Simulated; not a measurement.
# Pb2Pd2O4, a composed functional: a self-consistent calculation at fixed positions

Program: an electronic-structure code (development build), plane waves with its own PAW datasets. The cell matches entry 2002191 of the Crystallography Open Database, at 0.983 times its volume per atom.

## Input

Lengths are in Å, energies in eV and positions fractional. Keys for the starting density, mixing and convergence are left out.

```yaml
crystal:
  lattice:
    - [0.0, 0.0, 4.633376]
    - [4.702976, -2.715894, 2.316688]
    - [4.702976, 2.715894, -2.316688]
  atoms:
    - { symbol: Pb, position: [0.0247, 0.75, 0.25] }
    - { symbol: Pb, position: [0.9753, 0.25, 0.75] }
    - { symbol: Pd, position: [0.5, 0.0, 0.5] }
    - { symbol: Pd, position: [0.5, 0.5, 0.0] }
    - { symbol: O, position: [0.0, 0.354, 0.354] }
    - { symbol: O, position: [0.5, 0.146, 0.146] }
    - { symbol: O, position: [0.0, 0.646, 0.646] }
    - { symbol: O, position: [0.5, 0.854, 0.854] }
kpoints:
  mp_grid: { grid: [3, 2, 2], shift: [0, 0, 0] }
magnetization:
  spin_polarized: false
scf:
  occupations: { method: fermi_dirac }
hamiltonian:
  pseudopotentials: { kind: paw }
  xc:
    exchange: pbe
    correlation: pbe
    exx: { coeff: 0.275, omega: 0.267 }
basis:
  ecutwfc: 420
```

## Result

The hybrid ran on the mesh above. Its free energy and density were then corrected to a 5×4×4 mesh, by adding the change that a PBE run showed between the two meshes.

- Free energy: -40036.8215 eV per cell, -5004.6027 eV per atom (its zero depends on the PAW datasets)
- Valence electrons: 88
- k-points at the start of the run: 6
- Spin: not polarised

Electrons near each atom are the smooth valence density's integral over a sphere (radii in Å: Pb 1.40, Pd 1.40, O 0.95). The spheres may overlap, only waves up to 11 Å⁻¹ are summed, and the values aren't ionic charges.

| Atom | Electrons |
|---|---|
| Pb 1 | 11.99 |
| Pb 2 | 11.99 |
| Pd 3 | 17.54 |
| Pd 4 | 17.54 |
| O 5 | 5.71 |
| O 6 | 5.71 |
| O 7 | 5.71 |
| O 8 | 5.71 |

Long-wave Fourier components of the smooth valence density, as the integral over the cell of the density times exp(-iG·r), in electrons:

| h k l | d, Å | Re | Im |
|---|---|---|---|
| 0 1 1 | 4.703 | -14.4 | 0.00 |
| 1 0 -1 | 4.156 | -9.44 | 0.00 |
| 1 1 0 | 4.156 | -9.44 | 0.00 |
| 1 0 0 | 3.525 | -8.77 | 0.00 |
| 1 1 -1 | 3.525 | 8.77 | 0.00 |
| 1 0 -2 | 2.821 | -35.8 | 0.00 |
| 1 1 1 | 2.821 | 35.8 | 0.00 |
| 1 2 0 | 2.821 | -35.8 | 0.00 |
| 1 -1 -1 | 2.821 | 35.8 | 0.00 |
| 0 1 -1 | 2.716 | -18.2 | 0.00 |
| 1 2 1 | 2.597 | 16.7 | 0.00 |
| 1 -1 -2 | 2.597 | 16.7 | 0.00 |
| 0 0 2 | 2.352 | 3.49 | 0.00 |
| 0 2 0 | 2.352 | 3.49 | 0.00 |

This state isn't known to be the ground state.
